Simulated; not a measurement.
# Cu4Ir8S16, r2SCAN: a self-consistent calculation at fixed positions

Program: an electronic-structure code (development build), plane waves with its own PAW datasets. The cell is a crystal's, with a point defect. It was generated, and needn't be a real material.

## Input

Lengths are in Å, energies in eV and positions fractional. Keys for the starting density, mixing and convergence are left out.

```yaml
crystal:
  lattice:
    - [-3.433408, 3.461125, 4.929388]
    - [6.908545, -0.052531, 0.064539]
    - [3.328347, 10.406398, -5.017086]
  atoms:
    - { symbol: Cu, position: [0.994589, 0.013013, 0.99596] }
    - { symbol: Cu, position: [0.493073, 0.974988, 0.522948] }
    - { symbol: Cu, position: [0.201902, 0.276695, 0.616683] }
    - { symbol: Cu, position: [0.657864, 0.256858, 0.126041] }
    - { symbol: Ir, position: [0.020202, 0.57703, 0.83251] }
    - { symbol: Ir, position: [0.546862, 0.597012, 0.314442] }
    - { symbol: Ir, position: [0.043899, 0.638783, 0.331349] }
    - { symbol: Ir, position: [0.559853, 0.638483, 0.827003] }
    - { symbol: Ir, position: [0.274988, 0.628794, 0.068517] }
    - { symbol: S, position: [0.831276, 0.618276, 0.576387] }
    - { symbol: Ir, position: [0.096299, 0.119053, 0.337925] }
    - { symbol: Ir, position: [0.540752, 0.113909, 0.803595] }
    - { symbol: S, position: [0.214286, 0.388996, 0.42774] }
    - { symbol: S, position: [0.74907, 0.398758, 0.948258] }
    - { symbol: S, position: [0.160119, 0.430647, 0.925225] }
    - { symbol: Ir, position: [0.680655, 0.383304, 0.430444] }
    - { symbol: S, position: [0.482583, 0.417602, 0.681526] }
    - { symbol: S, position: [0.990391, 0.398624, 0.210569] }
    - { symbol: S, position: [0.175089, 0.870443, 0.914961] }
    - { symbol: S, position: [0.656515, 0.832789, 0.457066] }
    - { symbol: S, position: [0.47325, 0.880595, 0.701199] }
    - { symbol: S, position: [0.895953, 0.90194, 0.205365] }
    - { symbol: S, position: [0.426508, 0.391573, 0.209063] }
    - { symbol: S, position: [0.891003, 0.353007, 0.700586] }
    - { symbol: S, position: [0.194467, 0.836642, 0.443522] }
    - { symbol: S, position: [0.67689, 0.812589, 0.951844] }
    - { symbol: S, position: [0.432872, 0.885879, 0.180996] }
    - { symbol: S, position: [0.920557, 0.838524, 0.704348] }
kpoints:
  mp_grid: { grid: [3, 3, 2], shift: [0.5, 0.5, 0.0] }
magnetization:
  spin_polarized: false
scf:
  occupations: { method: fermi_dirac }
  lower_state_search: "off"
hamiltonian:
  pseudopotentials: { kind: paw }
  xc: r2scan
basis:
  ecutwfc: 500
```

## Result

- Free energy: -136602.3145 eV per cell, -4878.6541 eV per atom (its zero depends on the PAW datasets)
- Energy extrapolated to zero smearing: -136602.0881 eV per cell
- Valence electrons: 308
- k-points at the start of the run: 10
- Spin: not polarised

Electrons near each atom are the smooth valence density's integral over a sphere (radii in Å: Cu 1.40, Ir 1.40, S 1.32). The spheres may overlap, only waves up to 11 Å⁻¹ are summed, and the values aren't ionic charges.

| Atom | Electrons |
|---|---|
| Cu 1 | 18.77 |
| Cu 2 | 19.42 |
| Cu 3 | 18.92 |
| Cu 4 | 18.94 |
| Ir 5 | 17.28 |
| Ir 6 | 16.79 |
| Ir 7 | 16.39 |
| Ir 8 | 16.35 |
| Ir 9 | 16.17 |
| S 10 | 5.45 |
| Ir 11 | 16.19 |
| Ir 12 | 16.23 |
| S 13 | 5.83 |
| S 14 | 6.18 |
| S 15 | 6.41 |
| Ir 16 | 16.29 |
| S 17 | 5.73 |
| S 18 | 5.65 |
| S 19 | 5.62 |
| S 20 | 5.44 |
| S 21 | 5.93 |
| S 22 | 5.44 |
| S 23 | 5.90 |
| S 24 | 5.58 |
| S 25 | 5.83 |
| S 26 | 5.78 |
| S 27 | 5.48 |
| S 28 | 5.48 |

Long-wave Fourier components of the smooth valence density, as its integral over the cell times exp(-iG·r), in electrons:

| h k l | d, Å | Re | Im |
|---|---|---|---|
| 0 0 1 | 11.450 | -3.20 | -5.13 |
| 1 0 0 | 5.962 | -10.7 | -1.29 |
| 1 -1 0 | 5.900 | -8.14 | -3.96 |
| 0 1 1 | 5.891 | -2.11 | 20.5 |
| 0 1 0 | 5.727 | -17.7 | -2.26 |
| 0 0 2 | 5.725 | -0.44 | 26.9 |
| 1 0 1 | 5.658 | 17.2 | -2.44 |
| 1 -1 -1 | 5.628 | -4.34 | 16.1 |
| 1 0 -1 | 4.983 | 15.5 | 16.3 |
| 1 -1 1 | 4.930 | -10.7 | 5.20 |
| 0 1 2 | 4.857 | -4.56 | -19.4 |
| 0 1 -1 | 4.592 | 1.10 | 3.31 |
| 1 0 2 | 4.490 | -4.60 | 10.4 |
| 1 -1 -2 | 4.487 | -20.9 | -2.68 |

This state isn't known to be the ground state.
